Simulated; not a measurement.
# SmSe, PBE0: a self-consistent calculation at fixed positions

Program: an electronic-structure code (development build), plane waves with its own PAW datasets. The cell is a known structure type with other elements put in, then strained and with its atoms displaced. It was generated, and needn't be a real material.

## Input

Lengths are in Å, energies in eV and positions fractional. Keys for the starting density, mixing and convergence are left out.

```yaml
crystal:
  lattice:
    - [-0.057688, 3.080491, 3.090062]
    - [3.099488, -0.022862, 3.055236]
    - [3.094675, 3.040852, -0.018049]
  atoms:
    - { symbol: Sm, position: [0.979559, 0.959273, 0.018318], spin: 5.0 }
    - { symbol: Se, position: [0.577097, 0.478436, 0.472803] }
kpoints:
  mp_grid: { grid: [5, 5, 5], shift: [0, 0, 0] }
magnetization:
  spin_polarized: true
scf:
  occupations: { method: fermi_dirac }
hamiltonian:
  pseudopotentials: { kind: paw }
  xc: pbe0
basis:
  ecutwfc: 420
```

## Result

- Free energy: -13719.7960 eV per cell, -6859.8980 eV per atom (its zero depends on the PAW datasets)
- Energy extrapolated to zero smearing: -13719.7960 eV per cell
- Valence electrons: 32
- k-points at the start of the run: 63
- Spin: collinear
- Total spin moment of the cell: about 6.0 μB

Electrons near each atom are the smooth valence density's integral over a sphere (radii in Å: Sm 1.40, Se 1.40). The spheres may overlap, only waves up to 11 Å⁻¹ are summed, and the values aren't ionic charges. The spin moments are the program's own, from other spheres that don't overlap.

| Atom | Electrons | Spin moment, μB |
|---|---|---|
| Sm 1 | 13.83 | 5.81 |
| Se 2 | 15.19 | -0.05 |

Long-wave Fourier components of the smooth valence density, as the integral over the cell of the density times exp(-iG·r), in electrons:

| h k l | d, Å | Re | Im |
|---|---|---|---|
| 1 0 0 | 3.622 | -0.59 | 7.05 |
| 0 1 0 | 3.568 | -2.17 | 0.95 |
| 0 0 1 | 3.561 | -1.83 | -3.25 |
| 1 1 1 | 3.534 | -2.11 | 4.86 |
| 0 1 1 | 3.125 | 19.9 | 4.70 |
| 1 1 0 | 3.081 | 18.9 | -0.45 |
| 1 0 1 | 3.072 | 19.7 | -3.33 |
| 1 0 -1 | 2.213 | 12.8 | -3.71 |
| 1 -1 0 | 2.213 | 13.1 | -5.76 |
| 2 1 1 | 2.181 | 12.2 | -2.83 |
| 1 2 1 | 2.176 | 13.6 | 2.68 |
| 0 1 -1 | 2.170 | 14.0 | 1.89 |
| 1 1 2 | 2.169 | 14.3 | 0.86 |
| 1 -1 -1 | 1.899 | -0.27 | 5.15 |

This state isn't known to be the ground state. A hybrid can settle in a wrong state on a partly filled d or f shell, so these values are doubtful.
